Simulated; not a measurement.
# ClO3K, a composed functional: a self-consistent calculation at fixed positions

Program: an electronic-structure code (development build), plane waves with its own PAW datasets. The cell is a known structure type with other elements put in, then strained and with its atoms displaced. It was generated, and needn't be a real material.

## Input

Lengths are in Å, energies in eV and positions fractional. Keys for the starting density, mixing and convergence are left out.

```yaml
crystal:
  lattice:
    - [3.083682, 1.850411, 2.516948]
    - [-3.130548, 1.805855, 2.604061]
    - [-0.06202, -3.404253, 2.385891]
  atoms:
    - { symbol: Cl, position: [0.457532, 0.494489, 0.519656] }
    - { symbol: O, position: [0.544053, 0.074122, 0.550935] }
    - { symbol: O, position: [0.517567, 0.539133, 0.095298] }
    - { symbol: O, position: [0.108353, 0.561274, 0.515133] }
    - { symbol: K, position: [0.061594, 0.008061, 0.072476] }
kpoints:
  mp_grid: { grid: [3, 3, 3], shift: [0, 0, 0] }
magnetization:
  spin_polarized: false
scf:
  occupations: { method: fermi_dirac }
hamiltonian:
  pseudopotentials: { kind: paw }
  xc:
    exchange: pbe
    correlation: pbe
    exx: { coeff: 0.468, omega: 0.161 }
basis:
  ecutwfc: 420
```

## Result

The hybrid ran on the mesh above. Its free energy and density were then corrected to a 4×4×4 mesh, by adding the change that a PBE run showed between the two meshes.

- Free energy: -4313.0751 eV per cell, -862.6150 eV per atom (its zero depends on the PAW datasets)
- Valence electrons: 34
- k-points at the start of the run: 14
- Spin: not polarised

Electrons near each atom are the smooth valence density's integral over a sphere (radii in Å: Cl 1.28, O 0.95, K 1.40). The spheres may overlap, only waves up to 11 Å⁻¹ are summed, and the values aren't ionic charges.

| Atom | Electrons |
|---|---|
| Cl 1 | 6.88 |
| O 2 | 5.43 |
| O 3 | 5.52 |
| O 4 | 5.77 |
| K 5 | 7.81 |

Long-wave Fourier components of the smooth valence density, as the integral over the cell of the density times exp(-iG·r), in electrons:

| h k l | d, Å | Re | Im |
|---|---|---|---|
| 0 1 0 | 4.454 | -3.29 | 0.38 |
| 1 0 0 | 4.388 | -4.61 | -4.96 |
| 0 0 1 | 4.156 | -4.32 | -3.11 |
| 1 1 0 | 3.146 | 6.63 | 4.21 |
| 1 -1 0 | 3.106 | 3.64 | 0.07 |
| 0 1 1 | 3.060 | 5.46 | 1.70 |
| 1 0 -1 | 3.058 | 4.76 | 2.13 |
| 0 1 -1 | 3.017 | 3.37 | 0.34 |
| 1 0 1 | 2.978 | 3.45 | 0.21 |
| 1 -1 -1 | 2.523 | 12.0 | 3.38 |
| 1 1 -1 | 2.519 | 11.5 | -4.70 |
| 1 1 1 | 2.497 | 5.91 | -13.5 |
| 1 -1 1 | 2.454 | 11.3 | -6.72 |
| 0 2 0 | 2.227 | 12.8 | -7.10 |

This state isn't known to be the ground state.
